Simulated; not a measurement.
# Ca2Mn2Re4, r2SCAN: a self-consistent calculation at fixed positions

Program: an electronic-structure code (development build), plane waves with its own PAW datasets. The cell is a known structure type with other elements put in, at an estimated volume. It was generated, and needn't be a real material.

## Input

Lengths are in Å, energies in eV and positions fractional. Keys for the starting density, mixing and convergence are left out.

```yaml
crystal:
  lattice:
    - [3.883513, 0.0, 0.0]
    - [0.0, 3.883513, 0.0]
    - [0.0, 0.0, 9.562072]
  atoms:
    - { symbol: Ca, position: [0.0, 0.5, 0.724] }
    - { symbol: Ca, position: [0.5, 0.0, 0.276] }
    - { symbol: Mn, position: [0.0, 0.0, 0.0] }
    - { symbol: Mn, position: [0.5, 0.5, 0.0] }
    - { symbol: Re, position: [0.0, 0.0, 0.5] }
    - { symbol: Re, position: [0.5, 0.5, 0.5] }
    - { symbol: Re, position: [0.0, 0.5, 0.1615] }
    - { symbol: Re, position: [0.5, 0.0, 0.8385] }
kpoints:
  mp_grid: { grid: [5, 5, 2], shift: [0.0, 0.0, 0.0] }
magnetization:
  spin_polarized: false
scf:
  occupations: { method: fermi_dirac }
  lower_state_search: "off"
hamiltonian:
  pseudopotentials: { kind: paw }
  xc: r2scan
basis:
  ecutwfc: 500
```

## Result

- Free energy: -54965.6461 eV per cell, -6870.7058 eV per atom (its zero depends on the PAW datasets)
- Energy extrapolated to zero smearing: -54965.5251 eV per cell
- Valence electrons: 110
- k-points at the start of the run: 12
- Spin: not polarised

Electrons near each atom are the smooth valence density's integral over a sphere (radii in Å: Ca 1.40, Mn 1.40, Re 1.40). The spheres may overlap, only waves up to 11 Å⁻¹ are summed, and the values aren't ionic charges.

| Atom | Electrons |
|---|---|
| Ca 1 | 8.82 |
| Ca 2 | 8.82 |
| Mn 3 | 14.93 |
| Mn 4 | 14.93 |
| Re 5 | 13.52 |
| Re 6 | 13.52 |
| Re 7 | 13.65 |
| Re 8 | 13.65 |

Long-wave Fourier components of the smooth valence density, as its integral over the cell times exp(-iG·r), in electrons:

| h k l | d, Å | Re | Im |
|---|---|---|---|
| 0 0 1 | 9.562 | 12.5 | 0.00 |
| 0 0 2 | 4.781 | 24.2 | 0.00 |
| 0 1 1 | 3.598 | 0.00 | 3.64 |
| 0 1 -1 | 3.598 | 0.00 | -3.64 |
| 1 0 1 | 3.598 | 0.00 | -3.64 |
| 1 0 -1 | 3.598 | 0.00 | 3.64 |
| 0 0 3 | 3.187 | -7.66 | 0.00 |
| 0 1 2 | 3.014 | 0.00 | 18.5 |
| 0 1 -2 | 3.014 | 0.00 | -18.5 |
| 1 0 2 | 3.014 | 0.00 | -18.5 |
| 1 0 -2 | 3.014 | 0.00 | 18.5 |
| 1 1 0 | 2.746 | 9.28 | 0.00 |
| 1 -1 0 | 2.746 | 9.28 | 0.00 |
| 1 1 1 | 2.639 | -0.85 | 0.00 |

This state isn't known to be the ground state.
